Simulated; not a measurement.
# N2AgCr, PBE: a self-consistent calculation at fixed positions

Program: an electronic-structure code (development build), plane waves with its own PAW datasets. The cell is a known structure type with other elements put in, at an estimated volume. It was generated, and needn't be a real material.

## Input

Lengths are in Å, energies in eV and positions fractional. Keys for the starting density, mixing and convergence are left out.

```yaml
crystal:
  lattice:
    - [1.467897, 2.542471, 0.0]
    - [-1.467897, 2.542471, 0.0]
    - [0.0, -1.694977, 6.062254]
  atoms:
    - { symbol: "N", position: [0.125, 0.125, 0.375] }
    - { symbol: "N", position: [0.875, 0.875, 0.625] }
    - { symbol: Ag, position: [0.0, 0.0, 0.0] }
    - { symbol: Cr, position: [0.5, 0.5, 0.5] }
kpoints:
  mp_grid: { grid: [7, 7, 3], shift: [0.5, 0.5, 0.0] }
magnetization:
  spin_polarized: false
scf:
  occupations: { method: fermi_dirac }
  lower_state_search: "off"
hamiltonian:
  pseudopotentials: { kind: paw }
  xc: pbe
basis:
  ecutwfc: 420
```

## Result

- Free energy: -11733.9802 eV per cell, -2933.4951 eV per atom (its zero depends on the PAW datasets)
- Energy extrapolated to zero smearing: -11733.9342 eV per cell
- Valence electrons: 43
- k-points at the start of the run: 44
- Spin: not polarised

Electrons near each atom are the smooth valence density's integral over a sphere (radii in Å: N 1.02, Ag 1.40, Cr 1.40). The spheres may overlap, only waves up to 11 Å⁻¹ are summed, and the values aren't ionic charges.

| Atom | Electrons |
|---|---|
| N 1 | 5.04 |
| N 2 | 5.04 |
| Ag 3 | 18.02 |
| Cr 4 | 15.54 |

Long-wave Fourier components of the smooth valence density, as its integral over the cell times exp(-iG·r), in electrons:

| h k l | d, Å | Re | Im |
|---|---|---|---|
| 0 0 1 | 6.062 | -1.89 | 0.00 |
| 0 0 2 | 3.031 | 22.0 | 0.00 |
| 0 1 0 | 2.518 | 6.77 | 0.00 |
| 1 0 0 | 2.518 | 6.77 | 0.00 |
| 1 1 -1 | 2.518 | 6.77 | 0.00 |
| 0 1 -1 | 2.449 | 18.6 | 0.00 |
| 1 0 -1 | 2.449 | 18.6 | 0.00 |
| 1 1 0 | 2.449 | 18.6 | 0.00 |
| 0 1 1 | 2.219 | 12.0 | 0.00 |
| 1 0 1 | 2.219 | 12.0 | 0.00 |
| 1 1 -2 | 2.219 | 12.0 | 0.00 |
| 0 1 -2 | 2.084 | -1.13 | 0.00 |
| 1 0 -2 | 2.084 | -1.13 | 0.00 |
| 1 1 1 | 2.084 | -1.13 | 0.00 |

This state isn't known to be the ground state.
